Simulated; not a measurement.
# Sc5Au4Si6, BLYP: a self-consistent calculation at fixed positions

Program: an electronic-structure code (development build), plane waves with its own PAW datasets. The cell is a known structure type with other elements put in, then strained and with its atoms displaced. It was generated, and needn't be a real material.

## Input

Lengths are in Å, energies in eV and positions fractional. Keys for the starting density, mixing and convergence are left out.

```yaml
crystal:
  lattice:
    - [-2.151048, 5.083207, 6.907847]
    - [4.116585, -0.109359, 0.022554]
    - [1.890906, 4.662657, -6.684137]
  atoms:
    - { symbol: Sc, position: [0.998334, 0.032227, 0.996775] }
    - { symbol: Sc, position: [0.267264, 0.256248, 0.729935] }
    - { symbol: Sc, position: [0.729385, 0.743715, 0.267067] }
    - { symbol: Sc, position: [0.695269, 0.495392, 0.686594] }
    - { symbol: Sc, position: [0.315713, 0.457441, 0.32321] }
    - { symbol: Au, position: [0.422359, 0.194018, 0.092287] }
    - { symbol: Au, position: [0.90599, 0.160706, 0.566946] }
    - { symbol: Au, position: [0.561371, 0.817614, 0.912938] }
    - { symbol: Au, position: [0.086944, 0.834472, 0.429544] }
    - { symbol: Si, position: [0.725623, 0.334858, 0.017327] }
    - { symbol: Si, position: [0.984228, 0.306985, 0.27795] }
    - { symbol: Si, position: [0.275704, 0.618598, 0.981554] }
    - { symbol: Si, position: [0.021719, 0.690766, 0.729037] }
    - { symbol: Si, position: [0.415025, 0.942593, 0.595513] }
    - { symbol: Si, position: [0.56881, 0.111479, 0.416242] }
kpoints:
  mp_grid: { grid: [3, 5, 3], shift: [0.0, 0.5, 0.5] }
magnetization:
  spin_polarized: false
scf:
  occupations: { method: gaussian, width: 0.0971 }
  lower_state_search: "off"
hamiltonian:
  pseudopotentials: { kind: paw }
  xc: blyp
basis:
  ecutwfc: 420
```

## Result

- Free energy: -67256.1424 eV per cell, -4483.7428 eV per atom (its zero depends on the PAW datasets)
- Energy extrapolated to zero smearing: -67256.1211 eV per cell
- Valence electrons: 155
- k-points at the start of the run: 23
- Spin: not polarised

Electrons near each atom are the smooth valence density's integral over a sphere (radii in Å: Sc 1.40, Au 1.40, Si 1.40). The spheres may overlap, only waves up to 11 Å⁻¹ are summed, and the values aren't ionic charges.

| Atom | Electrons |
|---|---|
| Sc 1 | 9.39 |
| Sc 2 | 9.65 |
| Sc 3 | 9.58 |
| Sc 4 | 9.58 |
| Sc 5 | 9.60 |
| Au 6 | 18.15 |
| Au 7 | 18.08 |
| Au 8 | 18.12 |
| Au 9 | 18.13 |
| Si 10 | 3.58 |
| Si 11 | 3.71 |
| Si 12 | 3.72 |
| Si 13 | 3.64 |
| Si 14 | 3.61 |
| Si 15 | 3.58 |

Long-wave Fourier components of the smooth valence density, as its integral over the cell times exp(-iG·r), in electrons:

| h k l | d, Å | Re | Im |
|---|---|---|---|
| 1 0 0 | 8.092 | -2.32 | -1.07 |
| 0 0 1 | 7.745 | -2.90 | -0.14 |
| 1 0 -1 | 6.801 | -27.0 | -1.37 |
| 1 0 1 | 4.864 | -43.2 | -0.63 |
| 2 0 -1 | 4.185 | 6.51 | 0.76 |
| 2 0 0 | 4.046 | 14.0 | 3.19 |
| 1 0 -2 | 4.039 | 4.65 | -0.53 |
| 0 1 0 | 3.950 | 16.7 | -5.06 |
| 1 -1 -1 | 3.922 | 15.7 | 6.74 |
| 0 0 2 | 3.873 | 14.8 | 0.72 |
| 1 -1 0 | 3.862 | 22.5 | 0.14 |
| 0 1 1 | 3.717 | 9.50 | -0.10 |
| 2 0 -2 | 3.401 | 5.11 | -2.18 |
| 2 -1 -1 | 3.368 | -1.81 | -3.81 |

This state isn't known to be the ground state.
